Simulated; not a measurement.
# Fe2Ge4, r2SCAN: a self-consistent calculation at fixed positions

Program: an electronic-structure code (development build), plane waves with its own PAW datasets. The cell is a known structure type with other elements put in, at an estimated volume. It was generated, and needn't be a real material.

## Input

Lengths are in Å, energies in eV and positions fractional. Keys for the starting density, mixing and convergence are left out.

```yaml
crystal:
  lattice:
    - [5.21424871, 0.0, 0.0]
    - [0.0, 5.84430678, 0.0]
    - [0.0, 0.0, 2.85823555]
  atoms:
    - { symbol: Fe, position: [0.0, 0.0, 0.0] }
    - { symbol: Fe, position: [0.5, 0.5, 0.5] }
    - { symbol: Ge, position: [0.188, 0.357, 0.0] }
    - { symbol: Ge, position: [0.812, 0.643, 0.0] }
    - { symbol: Ge, position: [0.688, 0.143, 0.5] }
    - { symbol: Ge, position: [0.312, 0.857, 0.5] }
kpoints:
  mp_grid: { grid: [4, 3, 6], shift: [0.0, 0.0, 0.5] }
magnetization:
  spin_polarized: false
scf:
  occupations: { method: fermi_dirac }
  lower_state_search: "off"
hamiltonian:
  pseudopotentials: { kind: paw }
  xc: r2scan
basis:
  ecutwfc: 500
```

## Result

- Free energy: -26180.8666 eV per cell, -4363.4778 eV per atom (its zero depends on the PAW datasets)
- Energy extrapolated to zero smearing: -26180.8029 eV per cell
- Valence electrons: 88
- k-points at the start of the run: 18
- Spin: not polarised

Electrons near each atom are the smooth valence density's integral over a sphere (radii in Å: Fe 1.40, Ge 1.40). The spheres may overlap, only waves up to 11 Å⁻¹ are summed, and the values aren't ionic charges.

| Atom | Electrons |
|---|---|
| Fe 1 | 16.40 |
| Fe 2 | 16.40 |
| Ge 3 | 13.22 |
| Ge 4 | 13.22 |
| Ge 5 | 13.22 |
| Ge 6 | 13.22 |

Long-wave Fourier components of the smooth valence density, as the integral over the cell of the density times exp(-iG·r), in electrons:

| h k l | d, Å | Re | Im |
|---|---|---|---|
| 1 1 0 | 3.891 | 15.8 | 0.00 |
| 1 -1 0 | 3.891 | 15.8 | 0.00 |
| 0 2 0 | 2.922 | 14.1 | 0.00 |
| 2 0 0 | 2.607 | -4.25 | 0.00 |
| 0 1 1 | 2.568 | -1.01 | 0.00 |
| 0 1 -1 | 2.568 | -1.01 | 0.00 |
| 1 2 0 | 2.549 | 31.5 | 0.00 |
| 1 -2 0 | 2.549 | -31.5 | 0.00 |
| 1 0 1 | 2.506 | 33.6 | 0.00 |
| 1 0 -1 | 2.506 | 33.6 | 0.00 |
| 2 1 0 | 2.381 | -18.3 | 0.00 |
| 2 -1 0 | 2.381 | 18.3 | 0.00 |
| 1 1 1 | 2.304 | -23.5 | 0.00 |
| 1 1 -1 | 2.304 | -23.5 | 0.00 |

This state isn't known to be the ground state. Spin polarisation was switched off, and a magnetic state may lie much lower.
